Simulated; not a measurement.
# O8Zn2Mo2, PBEsol: a self-consistent calculation at fixed positions

Program: an electronic-structure code (development build), plane waves with its own PAW datasets. The cell is a known structure type with other elements put in, at an estimated volume. It was generated, and needn't be a real material.

## Input

Lengths are in Å, energies in eV and positions fractional. Keys for the starting density, mixing and convergence are left out.

```yaml
crystal:
  lattice:
    - [0.0, 5.00129973, 0.0]
    - [5.00129973, 0.0, 0.0]
    - [2.50065037, 2.50065037, -5.41243238]
  atoms:
    - { symbol: O, position: [0.235, 0.345, 0.81] }
    - { symbol: O, position: [0.095, 0.205, 0.31] }
    - { symbol: O, position: [0.955, 0.845, 0.81] }
    - { symbol: O, position: [0.595, 0.485, 0.31] }
    - { symbol: O, position: [0.515, 0.905, 0.69] }
    - { symbol: O, position: [0.655, 0.045, 0.19] }
    - { symbol: O, position: [0.795, 0.405, 0.69] }
    - { symbol: O, position: [0.155, 0.765, 0.19] }
    - { symbol: Zn, position: [0.5, 0.5, 0.0] }
    - { symbol: Zn, position: [0.25, 0.75, 0.5] }
    - { symbol: Mo, position: [0.0, 0.0, 0.0] }
    - { symbol: Mo, position: [0.75, 0.25, 0.5] }
kpoints:
  mp_grid: { grid: [4, 4, 4], shift: [0.0, 0.0, 0.5] }
magnetization:
  spin_polarized: false
scf:
  occupations: { method: fermi_dirac }
  lower_state_search: "off"
hamiltonian:
  pseudopotentials: { kind: paw }
  xc: pbesol
basis:
  ecutwfc: 420
```

## Result

- Free energy: -20843.4674 eV per cell, -1736.9556 eV per atom (its zero depends on the PAW datasets)
- Energy extrapolated to zero smearing: -20843.4674 eV per cell
- Valence electrons: 100
- k-points at the start of the run: 12
- Spin: not polarised

Electrons near each atom are the smooth valence density's integral over a sphere (radii in Å: O 0.95, Zn 1.40, Mo 1.40). The spheres may overlap, only waves up to 11 Å⁻¹ are summed, and the values aren't ionic charges.

| Atom | Electrons |
|---|---|
| O 1 | 5.74 |
| O 2 | 5.74 |
| O 3 | 5.74 |
| O 4 | 5.74 |
| O 5 | 5.74 |
| O 6 | 5.74 |
| O 7 | 5.74 |
| O 8 | 5.74 |
| Zn 9 | 10.97 |
| Zn 10 | 10.97 |
| Mo 11 | 14.51 |
| Mo 12 | 14.51 |

Long-wave Fourier components of the smooth valence density, as the integral over the cell of the density times exp(-iG·r), in electrons:

| h k l | d, Å | Re | Im |
|---|---|---|---|
| 0 1 0 | 4.540 | 2.13 | -2.13 |
| 0 1 1 | 4.540 | 2.13 | 2.13 |
| 1 0 0 | 4.540 | 2.13 | 2.13 |
| 1 0 1 | 4.540 | 2.13 | -2.13 |
| 1 1 0 | 2.961 | 31.3 | 0.00 |
| 1 1 2 | 2.961 | 31.3 | 0.00 |
| 1 -1 1 | 2.961 | 31.3 | 0.00 |
| 1 -1 -1 | 2.961 | 31.3 | 0.00 |
| 0 1 2 | 2.926 | 3.33 | -3.33 |
| 0 1 -1 | 2.926 | 3.33 | 3.33 |
| 1 0 2 | 2.926 | 3.33 | 3.33 |
| 1 0 -1 | 2.926 | 3.33 | -3.33 |
| 0 0 2 | 2.706 | 5.16 | 0.00 |
| 0 2 1 | 2.501 | 9.05 | 0.00 |

This state isn't known to be the ground state.
